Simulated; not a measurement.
# S2Ni2O2, PBE: a self-consistent calculation at fixed positions

Program: an electronic-structure code (development build), plane waves with its own PAW datasets. The cell is a known structure type with other elements put in, then strained and with its atoms displaced. It was generated, and needn't be a real material.

## Input

Lengths are in Å, energies in eV and positions fractional. Keys for the starting density, mixing and convergence are left out.

```yaml
crystal:
  lattice:
    - [3.445131, -0.025476, -0.016636]
    - [-0.025476, 3.322777, -0.039652]
    - [-0.03042, -0.072507, 6.213061]
  atoms:
    - { symbol: S, position: [0.246951, 0.246904, 0.167629] }
    - { symbol: S, position: [0.73255, 0.743792, 0.823601] }
    - { symbol: Ni, position: [0.256574, 0.260907, 0.637903] }
    - { symbol: Ni, position: [0.753009, 0.732302, 0.368721] }
    - { symbol: O, position: [0.748971, 0.241107, 0.005856] }
    - { symbol: O, position: [0.243856, 0.73662, 0.004097] }
kpoints:
  mp_grid: { grid: [5, 5, 3], shift: [0.0, 0.0, 0.5] }
magnetization:
  spin_polarized: false
scf:
  occupations: { method: fermi_dirac }
  lower_state_search: "off"
hamiltonian:
  pseudopotentials: { kind: paw }
  xc: pbe
basis:
  ecutwfc: 420
```

## Result

- Free energy: -14607.7413 eV per cell, -2434.6235 eV per atom (its zero depends on the PAW datasets)
- Energy extrapolated to zero smearing: -14607.6876 eV per cell
- Valence electrons: 60
- k-points at the start of the run: 38
- Spin: not polarised

Electrons near each atom are the smooth valence density's integral over a sphere (radii in Å: S 1.32, Ni 1.38, O 0.95). The spheres may overlap, only waves up to 11 Å⁻¹ are summed, and the values aren't ionic charges.

| Atom | Electrons |
|---|---|
| S 1 | 5.47 |
| S 2 | 5.36 |
| Ni 3 | 17.17 |
| Ni 4 | 17.15 |
| O 5 | 5.64 |
| O 6 | 5.65 |

Long-wave Fourier components of the smooth valence density, as its integral over the cell times exp(-iG·r), in electrons:

| h k l | d, Å | Re | Im |
|---|---|---|---|
| 0 0 1 | 6.212 | -6.59 | 0.26 |
| 1 0 0 | 3.445 | -0.46 | 0.03 |
| 0 1 0 | 3.322 | -2.76 | -0.03 |
| 0 0 2 | 3.106 | 2.51 | -0.54 |
| 1 0 -1 | 3.025 | -15.8 | 0.38 |
| 1 0 1 | 3.000 | 16.3 | -1.45 |
| 0 1 -1 | 2.959 | -14.3 | -0.76 |
| 0 1 1 | 2.901 | 17.2 | -0.22 |
| 1 -1 0 | 2.410 | 19.6 | -0.81 |
| 1 1 0 | 2.373 | -19.3 | 0.62 |
| 1 0 -2 | 2.318 | 25.6 | 0.28 |
| 0 1 -2 | 2.296 | 25.4 | 1.45 |
| 1 0 2 | 2.295 | -24.9 | 1.45 |
| 1 -1 1 | 2.254 | -22.3 | 1.79 |

This state isn't known to be the ground state.
